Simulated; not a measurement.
# Mn2Se4Cs4, r2SCAN: a self-consistent calculation at fixed positions

Program: an electronic-structure code (development build), plane waves with its own PAW datasets. The cell is strained, with displaced atoms. It was generated, and needn't be a real material.

## Input

Lengths are in Å, energies in eV and positions fractional. Keys for the starting density, mixing and convergence are left out.

```yaml
crystal:
  lattice:
    - [-0.145029, 0.114748, 6.918898]
    - [7.893205, 0.241559, -0.164666]
    - [4.247068, 7.316468, -3.418836]
  atoms:
    - { symbol: Mn, position: [0.2461, 0.998477, 0.987849] }
    - { symbol: Mn, position: [0.752968, 0.985261, 0.999099] }
    - { symbol: Se, position: [0.908586, 0.282728, 0.800854] }
    - { symbol: Se, position: [0.094641, 0.733849, 0.190412] }
    - { symbol: Se, position: [0.601906, 0.076954, 0.201842] }
    - { symbol: Se, position: [0.404647, 0.919755, 0.799578] }
    - { symbol: Cs, position: [0.143734, 0.196698, 0.290573] }
    - { symbol: Cs, position: [0.861258, 0.80123, 0.705517] }
    - { symbol: Cs, position: [0.347007, 0.493795, 0.697434] }
    - { symbol: Cs, position: [0.646313, 0.513876, 0.302069] }
kpoints:
  mp_grid: { grid: [3, 3, 3], shift: [0.0, 0.0, 0.0] }
magnetization:
  spin_polarized: false
scf:
  occupations: { method: fermi_dirac }
  lower_state_search: "off"
hamiltonian:
  pseudopotentials: { kind: paw }
  xc: r2scan
basis:
  ecutwfc: 500
```

## Result

- Free energy: -52468.7281 eV per cell, -5246.8728 eV per atom (its zero depends on the PAW datasets)
- Energy extrapolated to zero smearing: -52468.5749 eV per cell
- Valence electrons: 130
- k-points at the start of the run: 14
- Spin: not polarised

Electrons near each atom are the smooth valence density's integral over a sphere (radii in Å: Mn 1.40, Se 1.40, Cs 1.40). The spheres may overlap, only waves up to 11 Å⁻¹ are summed, and the values aren't ionic charges.

| Atom | Electrons |
|---|---|
| Mn 1 | 14.03 |
| Mn 2 | 14.02 |
| Se 3 | 14.99 |
| Se 4 | 15.04 |
| Se 5 | 14.93 |
| Se 6 | 14.98 |
| Cs 7 | 6.68 |
| Cs 8 | 6.69 |
| Cs 9 | 6.68 |
| Cs 10 | 6.68 |

Long-wave Fourier components of the smooth valence density, as the integral over the cell of the density times exp(-iG·r), in electrons:

| h k l | d, Å | Re | Im |
|---|---|---|---|
| 0 0 1 | 7.239 | 38.7 | 1.32 |
| 0 1 1 | 7.109 | 39.6 | 1.43 |
| 0 1 0 | 6.743 | 39.7 | 2.24 |
| 1 0 0 | 6.325 | 1.69 | -0.01 |
| 1 0 -1 | 6.153 | -0.24 | -0.90 |
| 1 -1 -1 | 5.310 | 1.31 | 0.95 |
| 1 1 0 | 5.087 | -1.13 | -0.59 |
| 1 -1 -2 | 4.313 | 29.4 | -0.90 |
| 1 1 1 | 4.299 | 29.2 | -1.15 |
| 1 -1 0 | 4.251 | -26.6 | 0.08 |
| 0 1 2 | 4.236 | 27.0 | 3.19 |
| 1 1 -1 | 4.037 | -30.1 | 1.54 |
| 1 0 1 | 4.024 | 3.53 | 0.00 |
| 0 1 -1 | 4.004 | 27.1 | 2.44 |

This state isn't known to be the ground state. Spin polarisation was switched off, and a magnetic state may lie much lower.
